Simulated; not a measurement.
# SrTiO3, HSE06: a self-consistent calculation at fixed positions

Program: an electronic-structure code (development build), plane waves with its own PAW datasets. The cell is strained, with displaced atoms. It was generated, and needn't be a real material.

## Input

Lengths are in Å, energies in eV and positions fractional. Keys for the starting density, mixing and convergence are left out.

```yaml
crystal:
  lattice:
    - [3.798941, 0.050098, 0.073292]
    - [0.050098, 3.809907, -0.03999]
    - [0.073292, -0.03999, 3.910489]
  atoms:
    - { symbol: Sr, position: [0.978852, 0.005632, 0.976182], spin: 0.0 }
    - { symbol: Ti, position: [0.527869, 0.495134, 0.467066], spin: 1.0 }
    - { symbol: O, position: [0.004052, 0.45636, 0.500582], spin: 0.0 }
    - { symbol: O, position: [0.504147, 0.987044, 0.49947], spin: 0.0 }
    - { symbol: O, position: [0.500858, 0.537574, 0.015219], spin: 0.0 }
kpoints:
  mp_grid: { grid: [3, 3, 3], shift: [0, 0, 0] }
magnetization:
  spin_polarized: true
scf:
  occupations: { method: fermi_dirac }
hamiltonian:
  pseudopotentials: { kind: paw }
  xc: hse06
basis:
  ecutwfc: 420
```

## Result

The hybrid ran on the mesh above. Its free energy and density were then corrected to a 5×5×5 mesh, by adding the change that a PBE run showed between the two meshes.

- Free energy: -7755.7984 eV per cell, -1551.1597 eV per atom (its zero depends on the PAW datasets)
- Valence electrons: 40
- k-points at the start of the run: 14
- Spin: collinear, with every site's spin moment under 0.01 μB

Electrons near each atom are the smooth valence density's integral over a sphere (radii in Å: Sr 1.40, Ti 1.40, O 0.95). The spheres may overlap, only waves up to 11 Å⁻¹ are summed, and the values aren't ionic charges.

| Atom | Electrons |
|---|---|
| Sr 1 | 8.10 |
| Ti 2 | 12.54 |
| O 3 | 5.84 |
| O 4 | 5.83 |
| O 5 | 5.83 |

Long-wave Fourier components of the smooth valence density, as its integral over the cell times exp(-iG·r), in electrons:

| h k l | d, Å | Re | Im |
|---|---|---|---|
| 0 0 1 | 3.908 | -7.53 | -1.35 |
| 0 1 0 | 3.808 | -7.22 | -0.23 |
| 1 0 0 | 3.796 | -7.47 | 2.30 |
| 1 0 1 | 2.777 | 6.41 | 1.86 |
| 0 1 -1 | 2.757 | 6.21 | -0.52 |
| 1 1 0 | 2.725 | 6.33 | -2.89 |
| 0 1 1 | 2.699 | 6.22 | 4.18 |
| 1 0 -1 | 2.672 | 5.81 | -2.94 |
| 1 -1 0 | 2.653 | 6.10 | 1.98 |
| 1 1 1 | 2.248 | 7.84 | 0.28 |
| 1 -1 1 | 2.239 | 7.83 | -0.05 |
| 1 1 -1 | 2.223 | 8.26 | 2.30 |
| 1 -1 -1 | 2.154 | 7.77 | 1.89 |
| 0 0 2 | 1.954 | 15.1 | 1.88 |

This state isn't known to be the ground state. A hybrid can settle in a wrong state on a partly filled d or f shell, so these values are doubtful.
